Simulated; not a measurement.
# Bi4C2, r2SCAN: a self-consistent calculation at fixed positions

Program: an electronic-structure code (development build), plane waves with its own PAW datasets. The cell is a known structure type with other elements put in, then strained and with its atoms displaced. It was generated, and needn't be a real material.

## Input

Lengths are in Å, energies in eV and positions fractional. Keys for the starting density, mixing and convergence are left out.

```yaml
crystal:
  lattice:
    - [-3.435714, 3.452427, 2.781061]
    - [3.413675, -3.343821, 2.6211]
    - [3.370828, 3.278934, -2.648085]
  atoms:
    - { symbol: Bi, position: [0.686284, 0.111448, 0.766022] }
    - { symbol: Bi, position: [0.108602, 0.236205, 0.44092] }
    - { symbol: Bi, position: [0.292352, 0.847607, 0.184029] }
    - { symbol: Bi, position: [0.784802, 0.559879, 0.454794] }
    - { symbol: C, position: [0.257592, 0.26021, 0.963771] }
    - { symbol: C, position: [0.740449, 0.713445, 0.047651] }
kpoints:
  mp_grid: { grid: [4, 4, 4], shift: [0.0, 0.5, 0.5] }
magnetization:
  spin_polarized: false
scf:
  occupations: { method: fermi_dirac }
  lower_state_search: "off"
hamiltonian:
  pseudopotentials: { kind: paw }
  xc: r2scan
basis:
  ecutwfc: 500
```

## Result

- Free energy: -50136.3881 eV per cell, -8356.0647 eV per atom (its zero depends on the PAW datasets)
- Energy extrapolated to zero smearing: -50136.3328 eV per cell
- Valence electrons: 68
- k-points at the start of the run: 32
- Spin: not polarised

Electrons near each atom are the smooth valence density's integral over a sphere (radii in Å: Bi 1.40, C 1.06). The spheres may overlap, only waves up to 11 Å⁻¹ are summed, and the values aren't ionic charges.

| Atom | Electrons |
|---|---|
| Bi 1 | 12.86 |
| Bi 2 | 12.89 |
| Bi 3 | 12.90 |
| Bi 4 | 12.88 |
| C 5 | 3.23 |
| C 6 | 3.32 |

Long-wave Fourier components of the smooth valence density, as its integral over the cell times exp(-iG·r), in electrons:

| h k l | d, Å | Re | Im |
|---|---|---|---|
| 1 -1 0 | 4.822 | -4.63 | -2.27 |
| 0 0 1 | 4.732 | -9.33 | -6.50 |
| 1 0 0 | 4.295 | 3.25 | 3.22 |
| 1 0 -1 | 4.240 | 5.25 | -1.70 |
| 0 1 0 | 4.209 | 4.32 | -4.82 |
| 0 1 -1 | 4.131 | -2.47 | 3.65 |
| 1 -1 -1 | 3.392 | 0.77 | 4.27 |
| 1 -1 1 | 3.363 | -13.2 | -1.70 |
| 1 1 -1 | 2.699 | 21.0 | 8.45 |
| 2 -1 0 | 2.692 | 13.0 | 0.42 |
| 2 -1 -1 | 2.685 | -27.5 | 6.18 |
| 1 0 1 | 2.652 | -18.5 | -7.73 |
| 0 1 1 | 2.639 | 15.7 | 8.89 |
| 1 -2 0 | 2.629 | -20.8 | 13.3 |

This state isn't known to be the ground state.
